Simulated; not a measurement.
# Ni2Na2F6Si2Nd2Au2, PBE: a self-consistent calculation at fixed positions

Program: an electronic-structure code (development build), plane waves with its own PAW datasets. The cell is a stack of two films. It was generated, and needn't be a real material.

## Input

Lengths are in Å, energies in eV and positions fractional. Keys for the starting density, mixing and convergence are left out.

```yaml
crystal:
  lattice:
    - [7.628533, -0.312865, 0.032187]
    - [-0.19958, 4.972887, 0.013504]
    - [0.030791, 0.020251, 7.196237]
  atoms:
    - { symbol: Ni, position: [0.039098, 0.665603, 0.240612] }
    - { symbol: Ni, position: [0.537956, 0.663635, 0.215491] }
    - { symbol: Na, position: [0.788931, 0.144545, 0.108144] }
    - { symbol: Na, position: [0.28929, 0.203887, 0.315154] }
    - { symbol: F, position: [0.813444, 0.560689, 0.223013] }
    - { symbol: F, position: [0.292204, 0.814952, 0.179453] }
    - { symbol: F, position: [0.988283, 0.011451, 0.399728] }
    - { symbol: F, position: [0.450476, 0.389586, 0.063773] }
    - { symbol: F, position: [0.093876, 0.312366, 0.069605] }
    - { symbol: F, position: [0.590794, 0.978626, 0.383038] }
    - { symbol: Si, position: [0.391971, 0.693463, 0.560458] }
    - { symbol: Si, position: [0.871713, 0.69954, 0.874518] }
    - { symbol: Nd, position: [0.597494, 0.146071, 0.758406] }
    - { symbol: Nd, position: [0.124323, 0.177155, 0.730955] }
    - { symbol: Au, position: [0.865786, 0.645497, 0.58097] }
    - { symbol: Au, position: [0.352723, 0.649406, 0.910126] }
kpoints:
  mp_grid: { grid: [3, 4, 3], shift: [0.5, 0.0, 0.0] }
magnetization:
  spin_polarized: false
scf:
  occupations: { method: fermi_dirac }
  lower_state_search: "off"
hamiltonian:
  pseudopotentials: { kind: paw }
  xc: pbe
basis:
  ecutwfc: 420
```

## Result

- Free energy: -61729.9525 eV per cell, -3858.1220 eV per atom (its zero depends on the PAW datasets)
- Energy extrapolated to zero smearing: -61729.1943 eV per cell
- Valence electrons: 170
- k-points at the start of the run: 19
- Spin: not polarised

Electrons near each atom are the smooth valence density's integral over a sphere (radii in Å: Ni 1.38, Na 1.40, F 0.96, Si 1.40, Nd 1.40, Au 1.40). The spheres may overlap, only waves up to 11 Å⁻¹ are summed, and the values aren't ionic charges.

| Atom | Electrons |
|---|---|
| Ni 1 | 17.77 |
| Ni 2 | 17.78 |
| Na 3 | 8.37 |
| Na 4 | 8.41 |
| F 5 | 6.75 |
| F 6 | 6.73 |
| F 7 | 6.66 |
| F 8 | 6.84 |
| F 9 | 6.67 |
| F 10 | 6.67 |
| Si 11 | 3.04 |
| Si 12 | 3.54 |
| Nd 13 | 11.47 |
| Nd 14 | 11.43 |
| Au 15 | 17.97 |
| Au 16 | 18.17 |

Long-wave Fourier components of the smooth valence density, as its integral over the cell times exp(-iG·r), in electrons:

| h k l | d, Å | Re | Im |
|---|---|---|---|
| 1 0 0 | 7.610 | 0.65 | -4.25 |
| 0 0 1 | 7.196 | 11.6 | -28.1 |
| 1 0 1 | 5.252 | -18.1 | -18.6 |
| 1 0 -1 | 5.205 | -17.6 | -15.9 |
| 0 1 0 | 4.960 | -17.2 | 25.4 |
| 1 -1 0 | 4.319 | 2.73 | 3.69 |
| 0 1 1 | 4.096 | 5.51 | 4.52 |
| 0 1 -1 | 4.073 | -34.7 | -12.9 |
| 1 1 0 | 4.010 | -4.31 | -0.13 |
| 2 0 0 | 3.805 | 17.6 | 8.16 |
| 1 -1 -1 | 3.703 | -5.71 | 26.7 |
| 1 -1 1 | 3.703 | -9.99 | 24.6 |
| 0 0 2 | 3.598 | -32.2 | -13.1 |
| 1 1 1 | 3.517 | 23.8 | -0.50 |

This state isn't known to be the ground state.
